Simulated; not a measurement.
# BaBr2, PBE0: a self-consistent calculation at fixed positions

Program: an electronic-structure code (development build), plane waves with its own PAW datasets. The cell is a known structure type with other elements put in, at an estimated volume. It was generated, and needn't be a real material.

## Input

Lengths are in Å, energies in eV and positions fractional. Keys for the starting density, mixing and convergence are left out.

```yaml
crystal:
  lattice:
    - [0.0, 3.843887, 3.843887]
    - [3.843887, 0.0, 3.843887]
    - [3.843887, 3.843887, 0.0]
  atoms:
    - { symbol: Ba, position: [0.0, 0.0, 0.0] }
    - { symbol: Br, position: [0.25, 0.25, 0.25] }
    - { symbol: Br, position: [0.75, 0.75, 0.75] }
kpoints:
  mp_grid: { grid: [2, 2, 2], shift: [0, 0, 0] }
magnetization:
  spin_polarized: false
scf:
  occupations: { method: fermi_dirac }
hamiltonian:
  pseudopotentials: { kind: paw }
  xc: pbe0
basis:
  ecutwfc: 420
```

## Result

The hybrid ran on the mesh above. Its free energy and density were then corrected to a 4×4×4 mesh, by adding the change that a PBE run showed between the two meshes.

- Free energy: -11530.4389 eV per cell, -3843.4796 eV per atom (its zero depends on the PAW datasets)
- Valence electrons: 24
- k-points at the start of the run: 3
- Spin: not polarised

Electrons near each atom are the smooth valence density's integral over a sphere (radii in Å: Ba 1.40, Br 1.40). The spheres may overlap, only waves up to 11 Å⁻¹ are summed, and the values aren't ionic charges.

| Atom | Electrons |
|---|---|
| Ba 1 | 7.29 |
| Br 2 | 6.14 |
| Br 3 | 6.14 |

Long-wave Fourier components of the smooth valence density, as the integral over the cell of the density times exp(-iG·r), in electrons:

| h k l | d, Å | Re | Im |
|---|---|---|---|
| 0 1 0 | 4.439 | 5.71 | 0.00 |
| 1 0 0 | 4.439 | 5.71 | 0.00 |
| 0 0 1 | 4.439 | 5.71 | 0.00 |
| 1 1 1 | 4.439 | 5.71 | 0.00 |
| 0 1 1 | 3.844 | -3.48 | 0.00 |
| 1 0 1 | 3.844 | -3.48 | 0.00 |
| 1 1 0 | 3.844 | -3.48 | 0.00 |
| 1 -1 0 | 2.718 | 7.50 | 0.00 |
| 0 1 -1 | 2.718 | 7.50 | 0.00 |
| 1 0 -1 | 2.718 | 7.50 | 0.00 |
| 1 2 1 | 2.718 | 7.50 | 0.00 |
| 2 1 1 | 2.718 | 7.50 | 0.00 |
| 1 1 2 | 2.718 | 7.50 | 0.00 |
| 0 2 1 | 2.318 | 1.82 | 0.00 |

This state isn't known to be the ground state.
